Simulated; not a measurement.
# Nb2O8Tb2, a composed functional: a self-consistent calculation at fixed positions

Program: an electronic-structure code (development build), plane waves with its own PAW datasets. The cell is strained, with displaced atoms. It was generated, and needn't be a real material.

## Input

Lengths are in Å, energies in eV and positions fractional. Keys for the starting density, mixing and convergence are left out.

```yaml
crystal:
  lattice:
    - [3.673086, 5.737662, -0.012908]
    - [3.59661, -5.688622, 0.006697]
    - [3.43725, 0.029976, -3.972892]
  atoms:
    - { symbol: Nb, position: [0.104325, 0.897271, 0.764473] }
    - { symbol: Nb, position: [0.894239, 0.11706, 0.240801] }
    - { symbol: O, position: [0.815448, 0.722024, 0.18642] }
    - { symbol: O, position: [0.260585, 0.21101, 0.326326] }
    - { symbol: O, position: [0.193296, 0.261576, 0.789714] }
    - { symbol: O, position: [0.709901, 0.776484, 0.700269] }
    - { symbol: O, position: [0.0553, 0.622053, 0.661439] }
    - { symbol: O, position: [0.358566, 0.942583, 0.845907] }
    - { symbol: O, position: [0.95797, 0.379807, 0.335981] }
    - { symbol: O, position: [0.612953, 0.05294, 0.161106] }
    - { symbol: Tb, position: [0.618354, 0.354825, 0.783866] }
    - { symbol: Tb, position: [0.383953, 0.615683, 0.222654] }
kpoints:
  mp_grid: { grid: [4, 4, 5], shift: [0.0, 0.0, 0.5] }
magnetization:
  spin_polarized: false
scf:
  occupations: { method: gaussian, width: 0.2645 }
  lower_state_search: "off"
hamiltonian:
  pseudopotentials: { kind: paw }
  xc: { exchange: pbe, correlation: lda }
basis:
  ecutwfc: 420
```

## Result

- Free energy: -33842.3669 eV per cell, -2820.1972 eV per atom (its zero depends on the PAW datasets)
- Energy extrapolated to zero smearing: -33842.1082 eV per cell
- Valence electrons: 112
- k-points at the start of the run: 42
- Spin: not polarised

Electrons near each atom are the smooth valence density's integral over a sphere (radii in Å: Nb 1.40, O 0.95, Tb 1.40). The spheres may overlap, only waves up to 11 Å⁻¹ are summed, and the values aren't ionic charges.

| Atom | Electrons |
|---|---|
| Nb 1 | 12.10 |
| Nb 2 | 11.51 |
| O 3 | 5.80 |
| O 4 | 5.77 |
| O 5 | 5.72 |
| O 6 | 5.71 |
| O 7 | 5.65 |
| O 8 | 5.76 |
| O 9 | 5.71 |
| O 10 | 5.69 |
| Tb 11 | 16.72 |
| Tb 12 | 16.77 |

Long-wave Fourier components of the smooth valence density, as its integral over the cell times exp(-iG·r), in electrons:

| h k l | d, Å | Re | Im |
|---|---|---|---|
| 1 -1 0 | 5.713 | 4.96 | -0.48 |
| 1 0 0 | 4.966 | -2.00 | -1.23 |
| 0 1 0 | 4.936 | -2.54 | -2.31 |
| 1 0 1 | 4.779 | -10.0 | 1.26 |
| 0 1 1 | 4.736 | 5.89 | 3.60 |
| 0 0 1 | 3.970 | 6.11 | 0.36 |
| 1 1 1 | 3.630 | 6.76 | 0.88 |
| 1 -1 1 | 3.265 | 36.8 | -2.56 |
| 1 -1 -1 | 3.255 | -38.2 | -0.96 |
| 2 -1 0 | 3.142 | 6.04 | -2.32 |
| 1 -2 0 | 3.118 | 4.12 | -3.76 |
| 2 -1 1 | 3.097 | -0.10 | 0.41 |
| 2 0 1 | 3.083 | 39.8 | -1.46 |
| 1 -2 -1 | 3.062 | 2.64 | -7.39 |

This state isn't known to be the ground state.
